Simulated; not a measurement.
# Sn6Hf10, r2SCAN: a self-consistent calculation at fixed positions

Program: an electronic-structure code (development build), plane waves with its own PAW datasets. The cell matches entry 1523285 of the Crystallography Open Database, at 0.976 times its volume per atom.

## Input

Lengths are in Å, energies in eV and positions fractional. Keys for the starting density, mixing and convergence are left out.

```yaml
crystal:
  lattice:
    - [8.30862, 0.0, 0.0]
    - [-4.15431, 7.195478, 0.0]
    - [0.0, 0.0, 5.690849]
  atoms:
    - { symbol: Sn, position: [0.615, 0.0, 0.25] }
    - { symbol: Sn, position: [0.615, 0.615, 0.75] }
    - { symbol: Sn, position: [0.0, 0.615, 0.25] }
    - { symbol: Sn, position: [0.385, 0.0, 0.75] }
    - { symbol: Sn, position: [0.385, 0.385, 0.25] }
    - { symbol: Sn, position: [0.0, 0.385, 0.75] }
    - { symbol: Hf, position: [0.3333, 0.6667, 0.0] }
    - { symbol: Hf, position: [0.6666, 0.3333, 0.5] }
    - { symbol: Hf, position: [0.6667, 0.3333, 0.0] }
    - { symbol: Hf, position: [0.3334, 0.6667, 0.5] }
    - { symbol: Hf, position: [0.24, 0.0, 0.25] }
    - { symbol: Hf, position: [0.24, 0.24, 0.75] }
    - { symbol: Hf, position: [0.0, 0.24, 0.25] }
    - { symbol: Hf, position: [0.76, 0.0, 0.75] }
    - { symbol: Hf, position: [0.76, 0.76, 0.25] }
    - { symbol: Hf, position: [0.0, 0.76, 0.75] }
kpoints:
  mp_grid: { grid: [3, 3, 3], shift: [0.0, 0.0, 0.5] }
magnetization:
  spin_polarized: false
scf:
  occupations: { method: fermi_dirac, width: 0.1297 }
  lower_state_search: "off"
hamiltonian:
  pseudopotentials: { kind: paw }
  xc: r2scan
basis:
  ecutwfc: 500
```

## Result

- Free energy: -193569.4328 eV per cell, -12098.0895 eV per atom (its zero depends on the PAW datasets)
- Energy extrapolated to zero smearing: -193569.2259 eV per cell
- Valence electrons: 344
- k-points at the start of the run: 10
- Spin: not polarised

Electrons near each atom are the smooth valence density's integral over a sphere (radii in Å: Sn 1.40, Hf 1.40). The spheres may overlap, only waves up to 11 Å⁻¹ are summed, and the values aren't ionic charges.

| Atom | Electrons |
|---|---|
| Sn 1 | 12.64 |
| Sn 2 | 12.64 |
| Sn 3 | 12.64 |
| Sn 4 | 12.64 |
| Sn 5 | 12.64 |
| Sn 6 | 12.64 |
| Hf 7 | 24.13 |
| Hf 8 | 24.13 |
| Hf 9 | 24.13 |
| Hf 10 | 24.13 |
| Hf 11 | 23.88 |
| Hf 12 | 23.88 |
| Hf 13 | 23.88 |
| Hf 14 | 23.88 |
| Hf 15 | 23.88 |
| Hf 16 | 23.88 |

Long-wave Fourier components of the smooth valence density, as its integral over the cell times exp(-iG·r), in electrons:

| h k l | d, Å | Re | Im |
|---|---|---|---|
| 0 1 0 | 7.196 | -6.58 | 0.00 |
| 1 0 0 | 7.196 | -6.61 | 0.00 |
| 1 -1 0 | 7.196 | -6.61 | 0.00 |
| 1 0 1 | 4.464 | 0.02 | 0.00 |
| 1 0 -1 | 4.464 | 0.02 | 0.00 |
| 1 -1 1 | 4.464 | -0.02 | 0.00 |
| 1 -1 -1 | 4.464 | -0.02 | 0.00 |
| 1 1 0 | 4.154 | 18.8 | 0.00 |
| 1 -2 0 | 4.154 | 18.8 | 0.00 |
| 2 -1 0 | 4.154 | 18.8 | 0.00 |
| 0 2 0 | 3.598 | -53.4 | 0.00 |
| 2 0 0 | 3.598 | -53.4 | 0.00 |
| 2 -2 0 | 3.598 | -53.4 | 0.00 |
| 1 1 1 | 3.355 | -27.9 | 0.00 |

This state isn't known to be the ground state.
